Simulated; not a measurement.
# K2LiAlF5, a composed functional: a self-consistent calculation at fixed positions

Program: an electronic-structure code (development build), plane waves with its own PAW datasets. The cell is a crystal's, with a point defect. It was generated, and needn't be a real material.

## Input

Lengths are in Å, energies in eV and positions fractional. Keys for the starting density, mixing and convergence are left out.

```yaml
crystal:
  lattice:
    - [0.105216, 3.832031, 3.788343]
    - [3.97914, 0.16196, 3.731598]
    - [3.978497, 3.774644, 0.162603]
  atoms:
    - { symbol: K, position: [0.258092, 0.256861, 0.236163] }
    - { symbol: K, position: [0.75253, 0.757415, 0.741849] }
    - { symbol: Li, position: [0.484967, 0.496116, 0.506994] }
    - { symbol: Al, position: [0.01089, 0.998652, 0.998032] }
    - { symbol: F, position: [0.787398, 0.221569, 0.22872] }
    - { symbol: F, position: [0.234051, 0.782525, 0.210143] }
    - { symbol: F, position: [0.230396, 0.77416, 0.770371] }
    - { symbol: F, position: [0.217538, 0.24144, 0.770035] }
    - { symbol: F, position: [0.766131, 0.773913, 0.229837] }
kpoints:
  mp_grid: { grid: [4, 4, 4], shift: [0.5, 0.5, 0.0] }
magnetization:
  spin_polarized: false
scf:
  occupations: { method: fermi_dirac }
  lower_state_search: "off"
hamiltonian:
  pseudopotentials: { kind: paw }
  xc: { exchange: r2scan, correlation: pbe }
basis:
  ecutwfc: 500
```

## Result

- Free energy: -7891.3692 eV per cell, -876.8188 eV per atom (its zero depends on the PAW datasets)
- Energy extrapolated to zero smearing: -7891.3416 eV per cell
- Valence electrons: 59
- k-points at the start of the run: 32
- Spin: not polarised

Electrons near each atom are the smooth valence density's integral over a sphere (radii in Å: K 1.40, Li 1.40, Al 1.40, F 0.96). The spheres may overlap, only waves up to 11 Å⁻¹ are summed, and the values aren't ionic charges.

| Atom | Electrons |
|---|---|
| K 1 | 7.94 |
| K 2 | 7.95 |
| Li 3 | 3.16 |
| Al 4 | 6.05 |
| F 5 | 6.85 |
| F 6 | 6.91 |
| F 7 | 6.84 |
| F 8 | 6.89 |
| F 9 | 6.85 |

Long-wave Fourier components of the smooth valence density, as its integral over the cell times exp(-iG·r), in electrons:

| h k l | d, Å | Re | Im |
|---|---|---|---|
| 1 1 1 | 4.522 | 3.11 | -6.44 |
| 1 0 0 | 4.363 | 3.62 | -6.43 |
| 0 1 0 | 4.264 | 3.64 | 5.93 |
| 0 0 1 | 4.262 | 4.01 | -5.83 |
| 0 1 1 | 3.924 | -2.54 | -0.82 |
| 1 0 1 | 3.716 | 9.24 | -2.46 |
| 1 1 0 | 3.673 | -2.49 | -0.07 |
| 1 1 2 | 2.734 | 6.61 | -1.03 |
| 1 2 1 | 2.718 | -3.78 | 0.07 |
| 2 1 1 | 2.693 | 6.23 | -2.94 |
| 1 -1 0 | 2.664 | 6.46 | 0.36 |
| 1 0 -1 | 2.647 | -3.71 | -1.40 |
| 0 1 -1 | 2.539 | 5.97 | 1.95 |
| 1 2 2 | 2.389 | -3.30 | -4.73 |

This state isn't known to be the ground state.
